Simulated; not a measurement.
# ZrB2Co3, PBE: a self-consistent calculation at fixed positions

Program: an electronic-structure code (development build), plane waves with its own PAW datasets. The cell is a known structure type with other elements put in, at an estimated volume. It was generated, and needn't be a real material.

## Input

Lengths are in Å, energies in eV and positions fractional. Keys for the starting density, mixing and convergence are left out.

```yaml
crystal:
  lattice:
    - [2.42001, 4.191578, 0.0]
    - [-2.42001, 4.191578, 0.0]
    - [0.0, 0.0, 2.927674]
  atoms:
    - { symbol: Zr, position: [0.0, 0.0, 0.0] }
    - { symbol: B, position: [0.3333, 0.3334, 0.0] }
    - { symbol: B, position: [0.6666, 0.6667, 0.0] }
    - { symbol: Co, position: [0.5, 0.5, 0.5] }
    - { symbol: Co, position: [0.5, 0.0, 0.5] }
    - { symbol: Co, position: [0.0, 0.5, 0.5] }
kpoints:
  mp_grid: { grid: [4, 4, 6], shift: [0.0, 0.0, 0.0] }
magnetization:
  spin_polarized: false
scf:
  occupations: { method: fermi_dirac }
  lower_state_search: "off"
hamiltonian:
  pseudopotentials: { kind: paw }
  xc: pbe
basis:
  ecutwfc: 420
```

## Result

- Free energy: -19877.5275 eV per cell, -3312.9213 eV per atom (its zero depends on the PAW datasets)
- Energy extrapolated to zero smearing: -19877.4923 eV per cell
- Valence electrons: 69
- k-points at the start of the run: 28
- Spin: not polarised

Electrons near each atom are the smooth valence density's integral over a sphere (radii in Å: Zr 1.40, B 1.15, Co 1.39). The spheres may overlap, only waves up to 11 Å⁻¹ are summed, and the values aren't ionic charges.

| Atom | Electrons |
|---|---|
| Zr 1 | 10.20 |
| B 2 | 3.33 |
| B 3 | 3.33 |
| Co 4 | 17.67 |
| Co 5 | 17.67 |
| Co 6 | 17.67 |

Long-wave Fourier components of the smooth valence density, as its integral over the cell times exp(-iG·r), in electrons:

| h k l | d, Å | Re | Im |
|---|---|---|---|
| 0 1 0 | 4.192 | -8.35 | 0.00 |
| 1 0 0 | 4.192 | -8.35 | 0.00 |
| 1 1 0 | 4.192 | -8.35 | 0.00 |
| 0 0 1 | 2.928 | -29.0 | 0.00 |
| 1 -1 0 | 2.420 | -4.91 | 0.00 |
| 1 2 0 | 2.420 | -4.91 | 0.00 |
| 2 1 0 | 2.420 | -4.91 | 0.00 |
| 0 1 1 | 2.400 | 14.4 | 0.00 |
| 0 1 -1 | 2.400 | 14.4 | 0.00 |
| 1 0 1 | 2.400 | 14.4 | 0.00 |
| 1 0 -1 | 2.400 | 14.4 | 0.00 |
| 1 1 1 | 2.400 | 14.4 | 0.00 |
| 1 1 -1 | 2.400 | 14.4 | 0.00 |
| 0 2 0 | 2.096 | 32.6 | 0.00 |

This state isn't known to be the ground state.
